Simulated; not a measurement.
# S8Yb4Cu4, a composed functional: a self-consistent calculation at fixed positions

Program: an electronic-structure code (development build), plane waves with its own PAW datasets. The cell is a known structure type with other elements put in, then strained and with its atoms displaced. It was generated, and needn't be a real material.

## Input

Lengths are in Å, energies in eV and positions fractional. Keys for the starting density, mixing and convergence are left out.

```yaml
crystal:
  lattice:
    - [12.924292, -0.051407, -0.150645]
    - [-0.015286, 3.864863, -0.041771]
    - [-0.071502, -0.066675, 6.227455]
  atoms:
    - { symbol: S, position: [0.462237, 0.255168, 0.768199] }
    - { symbol: S, position: [0.047566, 0.78796, 0.252491] }
    - { symbol: S, position: [0.962632, 0.243949, 0.743916] }
    - { symbol: S, position: [0.5327, 0.748975, 0.216505] }
    - { symbol: S, position: [0.275674, 0.228841, 0.255313] }
    - { symbol: S, position: [0.216927, 0.767753, 0.742719] }
    - { symbol: S, position: [0.790311, 0.233054, 0.272302] }
    - { symbol: S, position: [0.709429, 0.758897, 0.778184] }
    - { symbol: Yb, position: [0.144013, 0.257481, 0.480811] }
    - { symbol: Yb, position: [0.376016, 0.71835, 0.011674] }
    - { symbol: Yb, position: [0.628001, 0.271883, 0.02013] }
    - { symbol: Yb, position: [0.854714, 0.798955, 0.514481] }
    - { symbol: Cu, position: [0.442781, 0.25307, 0.412379] }
    - { symbol: Cu, position: [0.053318, 0.793571, 0.88807] }
    - { symbol: Cu, position: [0.939176, 0.243073, 0.122373] }
    - { symbol: Cu, position: [0.546289, 0.785068, 0.569893] }
kpoints:
  mp_grid: { grid: [2, 5, 3], shift: [0.5, 0.5, 0.0] }
magnetization:
  spin_polarized: false
scf:
  occupations: { method: cold, width: 0.0235 }
  lower_state_search: standard
hamiltonian:
  pseudopotentials: { kind: paw }
  xc: { exchange: r2scan, correlation: pbe }
basis:
  ecutwfc: 500
```

## Result

- Free energy: -89004.2315 eV per cell, -5562.7645 eV per atom (its zero depends on the PAW datasets)
- Energy extrapolated to zero smearing: -89004.2321 eV per cell
- Valence electrons: 220
- k-points at the start of the run: 15
- Spin: not polarised

Electrons near each atom are the smooth valence density's integral over a sphere (radii in Å: S 1.32, Yb 1.40, Cu 1.40). The spheres may overlap, only waves up to 11 Å⁻¹ are summed, and the values aren't ionic charges.

| Atom | Electrons |
|---|---|
| S 1 | 5.58 |
| S 2 | 5.51 |
| S 3 | 5.50 |
| S 4 | 5.74 |
| S 5 | 5.61 |
| S 6 | 5.46 |
| S 7 | 5.64 |
| S 8 | 5.49 |
| Yb 9 | 22.26 |
| Yb 10 | 22.18 |
| Yb 11 | 22.13 |
| Yb 12 | 22.13 |
| Cu 13 | 18.65 |
| Cu 14 | 18.65 |
| Cu 15 | 18.65 |
| Cu 16 | 18.61 |

Long-wave Fourier components of the smooth valence density, as its integral over the cell times exp(-iG·r), in electrons:

| h k l | d, Å | Re | Im |
|---|---|---|---|
| 1 0 0 | 12.921 | -4.38 | -0.58 |
| 2 0 0 | 6.461 | 43.0 | 2.39 |
| 0 0 1 | 6.225 | -3.74 | -7.40 |
| 1 0 -1 | 5.660 | -3.77 | -0.98 |
| 1 0 1 | 5.558 | -4.22 | 4.50 |
| 2 0 -1 | 4.536 | -13.0 | -1.35 |
| 2 0 1 | 4.432 | 24.1 | -1.35 |
| 3 0 0 | 4.307 | -11.7 | -2.08 |
| 0 1 0 | 3.864 | 9.18 | -2.10 |
| 1 -1 0 | 3.711 | 11.4 | 7.06 |
| 1 1 0 | 3.694 | 8.62 | 3.46 |
| 3 0 -1 | 3.581 | 79.7 | 0.01 |
| 3 0 1 | 3.504 | 88.3 | 0.35 |
| 2 -1 0 | 3.328 | 22.8 | -1.79 |

This state isn't known to be the ground state.
